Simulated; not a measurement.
# Be3F6, PBE: a self-consistent calculation at fixed positions

Program: an electronic-structure code (development build), plane waves with its own PAW datasets. The cell is strained, with displaced atoms. It was generated, and needn't be a real material.

## Input

Lengths are in Å, energies in eV and positions fractional. Keys for the starting density, mixing and convergence are left out.

```yaml
crystal:
  lattice:
    - [4.741181, 0.003496, 0.009923]
    - [-2.367563, 4.151174, 0.025762]
    - [0.010975, 0.039238, 5.323785]
  atoms:
    - { symbol: Be, position: [0.499261, 0.026549, 0.333616] }
    - { symbol: Be, position: [0.0095, 0.471079, 0.668904] }
    - { symbol: Be, position: [0.538692, 0.522481, 0.013184] }
    - { symbol: F, position: [0.391238, 0.259073, 0.234407] }
    - { symbol: F, position: [0.754758, 0.163802, 0.565064] }
    - { symbol: F, position: [0.860581, 0.576888, 0.878809] }
    - { symbol: F, position: [0.292998, 0.423464, 0.794522] }
    - { symbol: F, position: [0.149811, 0.734918, 0.454191] }
    - { symbol: F, position: [0.587136, 0.860648, 0.128859] }
kpoints:
  mp_grid: { grid: [5, 4, 4], shift: [0.5, 0.0, 0.5] }
magnetization:
  spin_polarized: false
scf:
  occupations: { method: fermi_dirac }
  lower_state_search: "off"
hamiltonian:
  pseudopotentials: { kind: paw }
  xc: pbe
basis:
  ecutwfc: 420
```

## Result

- Free energy: -5140.7825 eV per cell, -571.1981 eV per atom (its zero depends on the PAW datasets)
- Energy extrapolated to zero smearing: -5140.7825 eV per cell
- Valence electrons: 48
- k-points at the start of the run: 40
- Spin: not polarised

Electrons near each atom are the smooth valence density's integral over a sphere (radii in Å: Be 1.31, F 0.96). The spheres may overlap, only waves up to 11 Å⁻¹ are summed, and the values aren't ionic charges.

| Atom | Electrons |
|---|---|
| Be 1 | 5.11 |
| Be 2 | 5.80 |
| Be 3 | 4.91 |
| F 4 | 6.82 |
| F 5 | 6.83 |
| F 6 | 6.82 |
| F 7 | 6.81 |
| F 8 | 6.80 |
| F 9 | 6.81 |

Long-wave Fourier components of the smooth valence density, as its integral over the cell times exp(-iG·r), in electrons:

| h k l | d, Å | Re | Im |
|---|---|---|---|
| 0 0 1 | 5.323 | -0.60 | 0.26 |
| 0 1 0 | 4.153 | -5.56 | -0.69 |
| 1 0 0 | 4.120 | -4.68 | -0.61 |
| 1 -1 0 | 4.115 | -5.13 | 0.19 |
| 0 1 1 | 3.298 | -3.47 | -7.46 |
| 1 0 1 | 3.276 | -8.23 | 11.8 |
| 1 -1 -1 | 3.261 | 12.7 | 1.35 |
| 0 1 -1 | 3.251 | -7.06 | 13.1 |
| 1 -1 1 | 3.250 | 7.64 | -0.36 |
| 1 0 -1 | 3.241 | -2.71 | -6.37 |
| 0 0 2 | 2.662 | -1.59 | 0.73 |
| 1 1 0 | 2.392 | -5.11 | 10.5 |
| 1 -2 0 | 2.389 | -5.67 | 12.0 |
| 2 -1 0 | 2.371 | -8.28 | -13.2 |

This state isn't known to be the ground state.
